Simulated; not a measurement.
# Sc3N3Pt3Zn, r2SCAN: a self-consistent calculation at fixed positions

Program: an electronic-structure code (development build), plane waves with its own PAW datasets. The cell is a stack of two films. It was generated, and needn't be a real material.

## Input

Lengths are in Å, energies in eV and positions fractional. Keys for the starting density, mixing and convergence are left out.

```yaml
crystal:
  lattice:
    - [4.152116, -0.046555, 0.004591]
    - [0.03929, -3.525028, -0.068164]
    - [0.009845, 0.173213, 9.200483]
  atoms:
    - { symbol: Sc, position: [0.641719, 0.272057, 0.096878] }
    - { symbol: Sc, position: [0.128829, 0.789471, 0.264839] }
    - { symbol: Sc, position: [0.665649, 0.291935, 0.396539] }
    - { symbol: "N", position: [0.15217, 0.386436, 0.076474] }
    - { symbol: "N", position: [0.644787, 0.818728, 0.241498] }
    - { symbol: "N", position: [0.157212, 0.260819, 0.384386] }
    - { symbol: Pt, position: [0.903468, 0.901943, 0.639988] }
    - { symbol: Pt, position: [0.430458, 0.963548, 0.870683] }
    - { symbol: Pt, position: [0.430986, 0.423472, 0.638835] }
    - { symbol: Zn, position: [0.941077, 0.460201, 0.863398] }
kpoints:
  mp_grid: { grid: [4, 5, 2], shift: [0.5, 0.5, 0.0] }
magnetization:
  spin_polarized: false
scf:
  occupations: { method: cold, width: 0.0338 }
  lower_state_search: "off"
hamiltonian:
  pseudopotentials: { kind: paw }
  xc: r2scan
basis:
  ecutwfc: 500
```

## Result

- Free energy: -48519.7105 eV per cell, -4851.9710 eV per atom (its zero depends on the PAW datasets)
- Energy extrapolated to zero smearing: -48519.7106 eV per cell
- Valence electrons: 114
- k-points at the start of the run: 20
- Spin: not polarised

Electrons near each atom are the smooth valence density's integral over a sphere (radii in Å: Sc 1.40, N 1.02, Pt 1.40, Zn 1.40). The spheres may overlap, only waves up to 11 Å⁻¹ are summed, and the values aren't ionic charges.

| Atom | Electrons |
|---|---|
| Sc 1 | 10.19 |
| Sc 2 | 10.38 |
| Sc 3 | 10.23 |
| N 4 | 4.83 |
| N 5 | 5.08 |
| N 6 | 4.99 |
| Pt 7 | 17.02 |
| Pt 8 | 17.03 |
| Pt 9 | 17.09 |
| Zn 10 | 11.43 |

Long-wave Fourier components of the smooth valence density, as its integral over the cell times exp(-iG·r), in electrons:

| h k l | d, Å | Re | Im |
|---|---|---|---|
| 0 0 1 | 9.195 | -2.38 | 14.6 |
| 0 0 2 | 4.598 | -11.9 | -1.91 |
| 1 0 0 | 4.151 | -5.91 | 3.46 |
| 1 0 1 | 3.788 | -1.64 | -5.86 |
| 1 0 -1 | 3.780 | -3.75 | 0.17 |
| 0 1 0 | 3.522 | -0.28 | -7.97 |
| 0 1 -1 | 3.332 | 4.04 | -1.60 |
| 0 1 1 | 3.248 | -1.65 | 0.55 |
| 1 0 2 | 3.086 | 0.62 | 3.21 |
| 1 0 -2 | 3.077 | -8.17 | 1.66 |
| 0 0 3 | 3.065 | 8.17 | 13.8 |
| 0 1 -2 | 2.849 | -6.17 | -18.6 |
| 0 1 2 | 2.746 | -2.67 | -9.79 |
| 1 1 0 | 2.716 | 1.78 | 12.2 |

This state isn't known to be the ground state.
